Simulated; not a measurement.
# Nb2Cu4Se8K2, PBE: a self-consistent calculation at fixed positions

Program: an electronic-structure code (development build), plane waves with its own PAW datasets. The cell is disordered. It was generated, and needn't be a real material.

## Input

Lengths are in Å, energies in eV and positions fractional. Keys for the starting density, mixing and convergence are left out.

```yaml
crystal:
  lattice:
    - [8.065291, -0.184631, -1.331436]
    - [1.730082, 6.626665, 0.754875]
    - [0.225744, -0.285141, 7.544584]
  atoms:
    - { symbol: Nb, position: [0.308101, 0.940317, 0.604961] }
    - { symbol: Nb, position: [0.257029, 0.311617, 0.284045] }
    - { symbol: Cu, position: [0.205616, 0.172025, 0.913538] }
    - { symbol: Cu, position: [0.88294, 0.433552, 0.869678] }
    - { symbol: Se, position: [0.965947, 0.666442, 0.182178] }
    - { symbol: Se, position: [0.826164, 0.349427, 0.218008] }
    - { symbol: K, position: [0.665531, 0.131903, 0.524875] }
    - { symbol: K, position: [0.613717, 0.965539, 0.998905] }
    - { symbol: Se, position: [0.053387, 0.000868, 0.275321] }
    - { symbol: Se, position: [0.564214, 0.558691, 0.677673] }
    - { symbol: Cu, position: [0.493087, 0.550244, 0.12109] }
    - { symbol: Cu, position: [0.710351, 0.68138, 0.390419] }
    - { symbol: Se, position: [0.969003, 0.941388, 0.849365] }
    - { symbol: Se, position: [0.173125, 0.578223, 0.939879] }
    - { symbol: Se, position: [0.245359, 0.512266, 0.613894] }
    - { symbol: Se, position: [0.013523, 0.289759, 0.548223] }
kpoints:
  mp_grid: { grid: [3, 3, 3], shift: [0.5, 0.5, 0.5] }
magnetization:
  spin_polarized: false
scf:
  occupations: { method: fermi_dirac }
  lower_state_search: "off"
hamiltonian:
  pseudopotentials: { kind: paw }
  xc: pbe
basis:
  ecutwfc: 420
```

## Result

- Free energy: -82426.5145 eV per cell, -5151.6572 eV per atom (its zero depends on the PAW datasets)
- Energy extrapolated to zero smearing: -82426.2972 eV per cell
- Valence electrons: 248
- k-points at the start of the run: 14
- Spin: not polarised

Electrons near each atom are the smooth valence density's integral over a sphere (radii in Å: Nb 1.40, Cu 1.40, Se 1.40, K 1.40). The spheres may overlap, only waves up to 11 Å⁻¹ are summed, and the values aren't ionic charges.

| Atom | Electrons |
|---|---|
| Nb 1 | 10.87 |
| Nb 2 | 10.93 |
| Cu 3 | 18.16 |
| Cu 4 | 18.08 |
| Se 5 | 14.91 |
| Se 6 | 14.90 |
| K 7 | 7.87 |
| K 8 | 7.85 |
| Se 9 | 14.84 |
| Se 10 | 14.86 |
| Cu 11 | 18.07 |
| Cu 12 | 18.08 |
| Se 13 | 14.83 |
| Se 14 | 14.89 |
| Se 15 | 14.85 |
| Se 16 | 14.88 |

Long-wave Fourier components of the smooth valence density, as its integral over the cell times exp(-iG·r), in electrons:

| h k l | d, Å | Re | Im |
|---|---|---|---|
| 1 0 0 | 7.903 | 40.0 | -7.94 |
| 0 0 1 | 7.440 | 12.9 | -1.94 |
| 0 1 0 | 6.697 | -45.7 | -6.37 |
| 1 0 -1 | 5.885 | -6.55 | -6.13 |
| 1 1 0 | 5.780 | -1.59 | -33.9 |
| 0 1 1 | 5.279 | 2.48 | 5.04 |
| 1 0 1 | 5.046 | 37.4 | -8.67 |
| 0 1 -1 | 4.723 | -13.8 | -2.65 |
| 1 -1 0 | 4.629 | 32.2 | 9.02 |
| 1 1 -1 | 4.599 | 0.82 | 11.4 |
| 1 1 1 | 4.530 | 4.04 | 14.2 |
| 1 -1 -1 | 4.262 | 11.4 | 3.76 |
| 2 0 0 | 3.952 | -0.25 | -13.5 |
| 2 1 0 | 3.791 | 15.1 | 3.77 |

This state isn't known to be the ground state.
